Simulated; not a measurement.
# Ni4Zr2, PBE: a self-consistent calculation at fixed positions

Program: an electronic-structure code (development build), plane waves with its own PAW datasets. The cell is strained, with displaced atoms. It was generated, and needn't be a real material.

## Input

Lengths are in Å, energies in eV and positions fractional. Keys for the starting density, mixing and convergence are left out.

```yaml
crystal:
  lattice:
    - [-0.07461, 3.483214, 3.384253]
    - [3.464031, 0.064973, 3.24467]
    - [3.585245, 3.464845, -0.056241]
  atoms:
    - { symbol: Ni, position: [0.614975, 0.629516, 0.637176] }
    - { symbol: Ni, position: [0.0991, 0.621267, 0.642791] }
    - { symbol: Ni, position: [0.614986, 0.637424, 0.113762] }
    - { symbol: Ni, position: [0.601376, 0.14574, 0.621117] }
    - { symbol: Zr, position: [0.019501, 0.988508, 0.986716] }
    - { symbol: Zr, position: [0.250393, 0.270329, 0.24257] }
kpoints:
  mp_grid: { grid: [5, 5, 5], shift: [0.0, 0.0, 0.0] }
magnetization:
  spin_polarized: true
  magnetic_field: -42.06
scf:
  occupations: { method: fermi_dirac }
hamiltonian:
  pseudopotentials: { kind: paw }
  xc: pbe
basis:
  ecutwfc: 420
```

## Result

- Free energy: -31728.7629 eV per cell, -5288.1272 eV per atom (its zero depends on the PAW datasets)
- Energy extrapolated to zero smearing: -31728.6630 eV per cell
- Valence electrons: 96
- k-points at the start of the run: 63
- Spin: collinear, with every site's spin moment under 0.01 μB

Electrons near each atom are the smooth valence density's integral over a sphere (radii in Å: Ni 1.38, Zr 1.40). The spheres may overlap, only waves up to 11 Å⁻¹ are summed, and the values aren't ionic charges.

| Atom | Electrons |
|---|---|
| Ni 1 | 18.05 |
| Ni 2 | 18.03 |
| Ni 3 | 18.04 |
| Ni 4 | 18.04 |
| Zr 5 | 10.20 |
| Zr 6 | 10.16 |

Long-wave Fourier components of the smooth valence density, as its integral over the cell times exp(-iG·r), in electrons:

| h k l | d, Å | Re | Im |
|---|---|---|---|
| 1 0 0 | 4.069 | -15.0 | 11.5 |
| 0 0 1 | 4.035 | -10.8 | 16.9 |
| 1 1 1 | 3.952 | -10.7 | -15.8 |
| 0 1 0 | 3.852 | -15.3 | 13.9 |
| 0 1 1 | 3.557 | -1.23 | 1.75 |
| 1 0 1 | 3.441 | -0.36 | -0.51 |
| 1 1 0 | 3.338 | -2.58 | 0.30 |
| 1 0 -1 | 2.506 | 9.41 | -1.20 |
| 1 1 2 | 2.491 | 9.29 | 0.64 |
| 1 -1 0 | 2.455 | 9.25 | -2.52 |
| 2 1 1 | 2.426 | 8.84 | -0.15 |
| 1 2 1 | 2.368 | 8.34 | 2.31 |
| 0 1 -1 | 2.366 | 8.52 | 4.97 |
| 0 1 2 | 2.164 | 21.0 | 18.1 |

This state isn't known to be the ground state.
